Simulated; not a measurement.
# BZr, a composed functional: a self-consistent calculation at fixed positions

Program: an electronic-structure code (development build), plane waves with its own PAW datasets. The cell is a known structure type with other elements put in, then strained and with its atoms displaced. It was generated, and needn't be a real material.

## Input

Lengths are in Å, energies in eV and positions fractional. Keys for the starting density, mixing and convergence are left out.

```yaml
crystal:
  lattice:
    - [2.697047, 0.033774, 0.04536]
    - [0.033774, 2.641239, 0.035561]
    - [0.04536, 0.035561, 2.671543]
  atoms:
    - { symbol: B, position: [0.863821, 0.013313, 0.95605] }
    - { symbol: Zr, position: [0.43206, 0.508499, 0.567506] }
kpoints:
  mp_grid: { grid: [7, 7, 7], shift: [0.0, 0.5, 0.5] }
magnetization:
  spin_polarized: false
scf:
  occupations: { method: fermi_dirac }
  lower_state_search: "off"
hamiltonian:
  pseudopotentials: { kind: paw }
  xc: { exchange: rpbe, correlation: lda }
basis:
  ecutwfc: 420
```

## Result

- Free energy: -4391.8368 eV per cell, -2195.9184 eV per atom (its zero depends on the PAW datasets)
- Energy extrapolated to zero smearing: -4391.8080 eV per cell
- Valence electrons: 15
- k-points at the start of the run: 172
- Spin: not polarised

Electrons near each atom are the smooth valence density's integral over a sphere (radii in Å: B 1.15, Zr 1.40). The spheres may overlap, only waves up to 11 Å⁻¹ are summed, and the values aren't ionic charges.

| Atom | Electrons |
|---|---|
| B 1 | 3.54 |
| Zr 2 | 11.45 |

Long-wave Fourier components of the smooth valence density, as its integral over the cell times exp(-iG·r), in electrons:

| h k l | d, Å | Re | Im |
|---|---|---|---|
| 1 0 0 | 2.695 | -4.06 | -1.21 |
| 0 0 1 | 2.670 | -3.58 | 2.61 |
| 0 1 0 | 2.640 | -3.93 | 0.16 |
| 1 0 1 | 1.929 | 3.10 | 0.54 |
| 1 1 0 | 1.910 | 3.00 | 1.40 |
| 0 1 1 | 1.902 | 3.00 | -1.17 |
| 1 0 -1 | 1.866 | 2.18 | 2.27 |
| 1 -1 0 | 1.863 | 2.60 | 1.61 |
| 0 1 -1 | 1.853 | 2.85 | 0.75 |
| 1 1 1 | 1.585 | -1.70 | 0.17 |
| 1 -1 1 | 1.531 | -1.60 | -0.05 |
| 1 -1 -1 | 1.525 | -0.88 | -1.15 |
| 1 1 -1 | 1.523 | -1.00 | -1.04 |
| 2 0 0 | 1.348 | 0.54 | 0.62 |

This state isn't known to be the ground state.
